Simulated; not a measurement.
# TmRu3BAl6Zr2, a composed functional: a self-consistent calculation at fixed positions

Program: an electronic-structure code (development build), plane waves with its own PAW datasets. The cell is a stack of two films. It was generated, and needn't be a real material.

## Input

Lengths are in Å, energies in eV and positions fractional. Keys for the starting density, mixing and convergence are left out.

```yaml
crystal:
  lattice:
    - [4.097741, -0.002825, -0.003182]
    - [-0.002825, 4.088278, -0.00328]
    - [-0.01069, -0.011018, 13.744916]
  atoms:
    - { symbol: Tm, position: [0.059492, 0.486856, 0.231925] }
    - { symbol: Ru, position: [0.542609, 0.99602, 0.224502] }
    - { symbol: Ru, position: [0.021536, 0.001517, 0.075648] }
    - { symbol: Ru, position: [0.528658, 0.52618, 0.077358] }
    - { symbol: B, position: [0.537861, 0.009239, 0.074552] }
    - { symbol: Al, position: [0.407048, 0.249581, 0.732355] }
    - { symbol: Al, position: [0.901463, 0.799156, 0.74779] }
    - { symbol: Al, position: [0.397638, 0.247992, 0.416154] }
    - { symbol: Al, position: [0.912199, 0.764635, 0.419362] }
    - { symbol: Al, position: [0.431926, 0.734946, 0.881112] }
    - { symbol: Al, position: [0.412209, 0.762083, 0.570773] }
    - { symbol: Zr, position: [0.905491, 0.272078, 0.584373] }
    - { symbol: Zr, position: [0.907277, 0.241275, 0.881697] }
kpoints:
  mp_grid: { grid: [5, 5, 2], shift: [0.5, 0.0, 0.0] }
magnetization:
  spin_polarized: false
scf:
  occupations: { method: gaussian, width: 0.049 }
  lower_state_search: "off"
hamiltonian:
  pseudopotentials: { kind: paw }
  xc: { exchange: slater, correlation: vwn5 }
basis:
  ecutwfc: 420
```

## Result

- Free energy: -41343.6196 eV per cell, -3180.2784 eV per atom (its zero depends on the PAW datasets)
- Energy extrapolated to zero smearing: -41343.6062 eV per cell
- Valence electrons: 116
- k-points at the start of the run: 26
- Spin: not polarised

Electrons near each atom are the smooth valence density's integral over a sphere (radii in Å: Tm 1.40, Ru 1.40, B 1.15, Al 1.40, Zr 1.40). The spheres may overlap, only waves up to 11 Å⁻¹ are summed, and the values aren't ionic charges.

| Atom | Electrons |
|---|---|
| Tm 1 | 21.07 |
| Ru 2 | 15.17 |
| Ru 3 | 15.34 |
| Ru 4 | 15.33 |
| B 5 | 3.56 |
| Al 6 | 2.22 |
| Al 7 | 2.29 |
| Al 8 | 2.01 |
| Al 9 | 2.00 |
| Al 10 | 2.16 |
| Al 11 | 2.13 |
| Zr 12 | 10.12 |
| Zr 13 | 10.14 |

Long-wave Fourier components of the smooth valence density, as its integral over the cell times exp(-iG·r), in electrons:

| h k l | d, Å | Re | Im |
|---|---|---|---|
| 0 0 1 | 13.745 | 28.2 | -33.9 |
| 0 0 2 | 6.872 | -10.8 | -30.0 |
| 0 0 3 | 4.582 | -14.6 | 14.0 |
| 1 0 0 | 4.098 | 14.8 | 5.16 |
| 0 1 0 | 4.088 | -4.25 | -12.9 |
| 1 0 -1 | 3.929 | 5.56 | -1.57 |
| 1 0 1 | 3.925 | -9.64 | 2.25 |
| 0 1 -1 | 3.920 | -4.79 | -3.16 |
| 0 1 1 | 3.917 | 10.1 | 7.67 |
| 1 0 -2 | 3.522 | -3.21 | 3.84 |
| 1 0 2 | 3.517 | -3.60 | 7.53 |
| 0 1 -2 | 3.516 | 5.22 | -1.45 |
| 0 1 2 | 3.511 | 8.49 | -1.01 |
| 0 0 4 | 3.436 | 5.47 | -11.6 |

This state isn't known to be the ground state.
